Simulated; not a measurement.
# Ni2Bi4, PBE: a self-consistent calculation at fixed positions

Program: an electronic-structure code (development build), plane waves with its own PAW datasets. The cell is strained, with displaced atoms. It was generated, and needn't be a real material.

## Input

Lengths are in Å, energies in eV and positions fractional. Keys for the starting density, mixing and convergence are left out.

```yaml
crystal:
  lattice:
    - [-0.086115, 4.199184, 0.133665]
    - [6.65545, -2.236046, -0.137501]
    - [1.144757, -0.201382, -5.591526]
  atoms:
    - { symbol: Ni, position: [0.227903, 0.452102, 0.645755] }
    - { symbol: Ni, position: [0.753661, 0.545441, 0.32784] }
    - { symbol: Bi, position: [0.424941, 0.830369, 0.310938] }
    - { symbol: Bi, position: [0.5893, 0.169621, 0.699449] }
    - { symbol: Bi, position: [0.151829, 0.321941, 0.165101] }
    - { symbol: Bi, position: [0.859374, 0.67651, 0.834909] }
kpoints:
  mp_grid: { grid: [5, 3, 3], shift: [0.5, 0.0, 0.0] }
magnetization:
  spin_polarized: false
scf:
  occupations: { method: fermi_dirac }
  lower_state_search: "off"
hamiltonian:
  pseudopotentials: { kind: paw }
  xc: pbe
basis:
  ecutwfc: 420
```

## Result

- Free energy: -61265.6559 eV per cell, -10210.9426 eV per atom (its zero depends on the PAW datasets)
- Energy extrapolated to zero smearing: -61265.6044 eV per cell
- Valence electrons: 96
- k-points at the start of the run: 23
- Spin: not polarised

Electrons near each atom are the smooth valence density's integral over a sphere (radii in Å: Ni 1.38, Bi 1.40). The spheres may overlap, only waves up to 11 Å⁻¹ are summed, and the values aren't ionic charges.

| Atom | Electrons |
|---|---|
| Ni 1 | 17.48 |
| Ni 2 | 17.50 |
| Bi 3 | 12.77 |
| Bi 4 | 12.76 |
| Bi 5 | 12.75 |
| Bi 6 | 12.74 |

Long-wave Fourier components of the smooth valence density, as its integral over the cell times exp(-iG·r), in electrons:

| h k l | d, Å | Re | Im |
|---|---|---|---|
| 0 1 0 | 6.462 | -31.1 | -0.30 |
| 0 0 1 | 5.571 | -13.8 | -1.21 |
| 0 1 1 | 4.738 | 16.5 | 1.61 |
| 1 -1 0 | 4.018 | -1.83 | 0.73 |
| 1 0 0 | 3.954 | -2.82 | 0.50 |
| 0 1 -1 | 3.840 | -0.42 | -1.21 |
| 1 -1 -1 | 3.473 | 7.13 | -0.23 |
| 1 0 1 | 3.231 | 13.1 | 3.60 |
| 0 2 0 | 3.231 | 4.11 | 0.26 |
| 1 0 -1 | 3.218 | 4.79 | -0.13 |
| 0 2 1 | 3.090 | -3.26 | -2.95 |
| 1 -1 1 | 3.080 | 3.15 | -5.07 |
| 1 -2 0 | 3.045 | -28.6 | 0.11 |
| 1 1 0 | 2.964 | -24.9 | -0.21 |

This state isn't known to be the ground state.
